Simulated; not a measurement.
# Cl3PbCs, r2SCAN with spin-orbit coupling: a self-consistent calculation at fixed positions

Program: an electronic-structure code (development build), plane waves with its own PAW datasets. The cell is a known structure type with other elements put in, at an estimated volume. It was generated, and needn't be a real material.

## Input

Lengths are in Å, energies in eV and positions fractional. Keys for the starting density, mixing and convergence are left out.

```yaml
crystal:
  lattice:
    - [5.664659, 0.0, 0.0]
    - [0.0, 5.664659, 0.0]
    - [0.0, 0.0, 5.664659]
  atoms:
    - { symbol: Cl, position: [0.0, 0.5, 0.5] }
    - { symbol: Cl, position: [0.5, 0.0, 0.5] }
    - { symbol: Cl, position: [0.5, 0.5, 0.0] }
    - { symbol: Pb, position: [0.5, 0.5, 0.5] }
    - { symbol: Cs, position: [0.0, 0.0, 0.0] }
kpoints:
  mp_grid: { grid: [3, 3, 3], shift: [0.5, 0.5, 0.5] }
magnetization:
  noncollinear: true
  spin_orbit: true
scf:
  occupations: { method: gaussian, width: 0.2484 }
hamiltonian:
  pseudopotentials: { kind: paw_fr }
  xc: r2scan
basis:
  ecutwfc: 500
```

## Result

- Free energy: -20818.5004 eV per cell, -4163.7001 eV per atom (its zero depends on the PAW datasets)
- Energy extrapolated to zero smearing: -20818.5004 eV per cell
- Valence electrons: 44
- k-points at the start of the run: 4
- Spin: spinor wavefunctions, with every site's spin moment under 0.01 μB

Electrons near each atom are the smooth valence density's integral over a sphere (radii in Å: Cl 1.28, Pb 1.40, Cs 1.40). The spheres may overlap, only waves up to 11 Å⁻¹ are summed, and the values aren't ionic charges.

| Atom | Electrons |
|---|---|
| Cl 1 | 6.22 |
| Cl 2 | 6.22 |
| Cl 3 | 6.22 |
| Pb 4 | 11.82 |
| Cs 5 | 6.66 |

Long-wave Fourier components of the smooth valence density, as its integral over the cell times exp(-iG·r), in electrons:

| h k l | d, Å | Re | Im |
|---|---|---|---|
| 0 0 1 | 5.665 | -10.8 | 0.00 |
| 0 1 0 | 5.665 | -10.8 | 0.00 |
| 1 0 0 | 5.665 | -10.8 | 0.00 |
| 0 1 1 | 4.005 | 9.16 | 0.00 |
| 0 1 -1 | 4.005 | 9.16 | 0.00 |
| 1 0 1 | 4.005 | 9.16 | 0.00 |
| 1 0 -1 | 4.005 | 9.16 | 0.00 |
| 1 1 0 | 4.005 | 9.16 | 0.00 |
| 1 -1 0 | 4.005 | 9.16 | 0.00 |
| 1 1 1 | 3.271 | 7.33 | 0.00 |
| 1 1 -1 | 3.271 | 7.33 | 0.00 |
| 1 -1 1 | 3.271 | 7.33 | 0.00 |
| 1 -1 -1 | 3.271 | 7.33 | 0.00 |
| 0 0 2 | 2.832 | 19.4 | 0.00 |

This state isn't known to be the ground state.
